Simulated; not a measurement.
# Mg4Zn8, PBE: a self-consistent calculation at fixed positions

Program: an electronic-structure code (development build), plane waves with its own PAW datasets. The cell is disordered. It was generated, and needn't be a real material.

## Input

Lengths are in Å, energies in eV and positions fractional. Keys for the starting density, mixing and convergence are left out.

```yaml
crystal:
  lattice:
    - [5.282335, -0.205635, 0.686049]
    - [-0.295624, 6.197489, 0.715955]
    - [0.437672, -0.903933, 6.432685]
  atoms:
    - { symbol: Mg, position: [0.74178, 0.685531, 0.594185] }
    - { symbol: Mg, position: [0.952907, 0.055337, 0.115501] }
    - { symbol: Mg, position: [0.510132, 0.270753, 0.632849] }
    - { symbol: Mg, position: [0.466412, 0.983094, 0.955795] }
    - { symbol: Zn, position: [0.986365, 0.340835, 0.423225] }
    - { symbol: Zn, position: [0.59902, 0.33993, 0.213423] }
    - { symbol: Zn, position: [0.588436, 0.745747, 0.245506] }
    - { symbol: Zn, position: [0.282962, 0.037467, 0.373707] }
    - { symbol: Zn, position: [0.102959, 0.691986, 0.244603] }
    - { symbol: Zn, position: [0.03412, 0.704423, 0.873682] }
    - { symbol: Zn, position: [0.931662, 0.06627, 0.710811] }
    - { symbol: Zn, position: [0.433687, 0.550592, 0.94557] }
kpoints:
  mp_grid: { grid: [4, 3, 3], shift: [0.0, 0.0, 0.5] }
magnetization:
  spin_polarized: false
scf:
  occupations: { method: cold, width: 0.114 }
  lower_state_search: "off"
hamiltonian:
  pseudopotentials: { kind: paw }
  xc: pbe
basis:
  ecutwfc: 420
```

## Result

- Free energy: -34245.0106 eV per cell, -2853.7509 eV per atom (its zero depends on the PAW datasets)
- Energy extrapolated to zero smearing: -34245.0127 eV per cell
- Valence electrons: 136
- k-points at the start of the run: 19
- Spin: not polarised

Electrons near each atom are the smooth valence density's integral over a sphere (radii in Å: Mg 1.40, Zn 1.40). The spheres may overlap, only waves up to 11 Å⁻¹ are summed, and the values aren't ionic charges.

| Atom | Electrons |
|---|---|
| Mg 1 | 9.16 |
| Mg 2 | 9.20 |
| Mg 3 | 9.10 |
| Mg 4 | 9.12 |
| Zn 5 | 11.39 |
| Zn 6 | 11.34 |
| Zn 7 | 11.48 |
| Zn 8 | 11.51 |
| Zn 9 | 11.48 |
| Zn 10 | 11.26 |
| Zn 11 | 11.34 |
| Zn 12 | 11.45 |

Long-wave Fourier components of the smooth valence density, as its integral over the cell times exp(-iG·r), in electrons:

| h k l | d, Å | Re | Im |
|---|---|---|---|
| 0 0 1 | 6.380 | 2.99 | -15.1 |
| 0 1 0 | 6.230 | 3.89 | 6.84 |
| 1 0 0 | 5.212 | 0.17 | 3.77 |
| 1 0 1 | 4.495 | -15.0 | -1.73 |
| 0 1 -1 | 4.489 | -0.76 | 13.6 |
| 0 1 1 | 4.426 | 1.85 | 19.1 |
| 1 -1 0 | 4.135 | 6.37 | -10.3 |
| 1 1 0 | 3.873 | 11.4 | -0.55 |
| 1 -1 1 | 3.767 | -4.64 | 15.7 |
| 1 0 -1 | 3.694 | -3.17 | -9.50 |
| 1 1 1 | 3.535 | 2.09 | 16.7 |
| 1 -1 -1 | 3.233 | -0.69 | -2.39 |
| 0 0 2 | 3.190 | -12.4 | 3.69 |
| 1 1 -1 | 3.125 | 31.5 | 15.0 |

This state isn't known to be the ground state.
